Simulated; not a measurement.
# F8Mg2Na4Si2, r2SCAN: a self-consistent calculation at fixed positions

Program: an electronic-structure code (development build), plane waves with its own PAW datasets. The cell is a known structure type with other elements put in, at an estimated volume. It was generated, and needn't be a real material.

## Input

Lengths are in Å, energies in eV and positions fractional. Keys for the starting density, mixing and convergence are left out.

```yaml
crystal:
  lattice:
    - [7.265172, 0.0, 0.0]
    - [0.0, 5.679573, 0.0]
    - [0.002848, 0.0, 5.447585]
  atoms:
    - { symbol: F, position: [0.71678, 0.60026, 0.43548] }
    - { symbol: F, position: [0.21678, 0.39974, 0.93548] }
    - { symbol: F, position: [0.27791, 0.71452, 0.31204] }
    - { symbol: F, position: [0.77791, 0.28548, 0.81204] }
    - { symbol: Mg, position: [0.0, 0.18612, 0.0] }
    - { symbol: Mg, position: [0.5, 0.81388, 0.5] }
    - { symbol: F, position: [0.93827, 0.21182, 0.36245] }
    - { symbol: F, position: [0.43827, 0.78818, 0.86245] }
    - { symbol: F, position: [0.55832, 0.15553, 0.42645] }
    - { symbol: F, position: [0.05832, 0.84447, 0.92645] }
    - { symbol: Na, position: [0.49469, 0.18565, 0.98922] }
    - { symbol: Na, position: [0.99469, 0.81435, 0.48922] }
    - { symbol: Na, position: [0.7499, 0.6718, 0.98468] }
    - { symbol: Na, position: [0.2499, 0.3282, 0.48468] }
    - { symbol: Si, position: [0.24768, 0.68748, 0.00561] }
    - { symbol: Si, position: [0.74768, 0.31252, 0.50561] }
kpoints:
  mp_grid: { grid: [3, 3, 4], shift: [0.0, 0.5, 0.0] }
magnetization:
  spin_polarized: false
scf:
  occupations: { method: fermi_dirac }
  lower_state_search: "off"
hamiltonian:
  pseudopotentials: { kind: paw }
  xc: r2scan
basis:
  ecutwfc: 500
```

## Result

- Free energy: -17562.8811 eV per cell, -1097.6801 eV per atom (its zero depends on the PAW datasets)
- Energy extrapolated to zero smearing: -17562.8032 eV per cell
- Valence electrons: 120
- k-points at the start of the run: 14
- Spin: not polarised

Electrons near each atom are the smooth valence density's integral over a sphere (radii in Å: F 0.96, Mg 1.40, Na 1.40, Si 1.40). The spheres may overlap, only waves up to 11 Å⁻¹ are summed, and the values aren't ionic charges.

| Atom | Electrons |
|---|---|
| F 1 | 6.83 |
| F 2 | 6.83 |
| F 3 | 6.85 |
| F 4 | 6.85 |
| Mg 5 | 9.37 |
| Mg 6 | 9.37 |
| F 7 | 6.84 |
| F 8 | 6.84 |
| F 9 | 6.83 |
| F 10 | 6.83 |
| Na 11 | 8.38 |
| Na 12 | 8.38 |
| Na 13 | 8.37 |
| Na 14 | 8.37 |
| Si 15 | 6.18 |
| Si 16 | 6.18 |

Long-wave Fourier components of the smooth valence density, as its integral over the cell times exp(-iG·r), in electrons:

| h k l | d, Å | Re | Im |
|---|---|---|---|
| 0 1 0 | 5.680 | 0.63 | 0.00 |
| 1 1 0 | 4.474 | 2.83 | -6.19 |
| 1 -1 0 | 4.474 | -2.83 | 6.19 |
| 1 0 1 | 4.359 | 4.76 | -4.36 |
| 1 0 -1 | 4.357 | 9.74 | -1.24 |
| 0 1 1 | 3.932 | 0.03 | -6.37 |
| 0 1 -1 | 3.932 | -0.03 | -6.37 |
| 2 0 0 | 3.633 | 7.50 | 0.44 |
| 1 1 1 | 3.458 | 3.24 | -1.85 |
| 1 -1 1 | 3.458 | 3.24 | -1.85 |
| 1 1 -1 | 3.457 | 0.95 | -0.36 |
| 1 -1 -1 | 3.457 | 0.95 | -0.36 |
| 2 1 0 | 3.060 | 34.3 | 0.87 |
| 2 -1 0 | 3.060 | 34.3 | 0.87 |

This state isn't known to be the ground state.
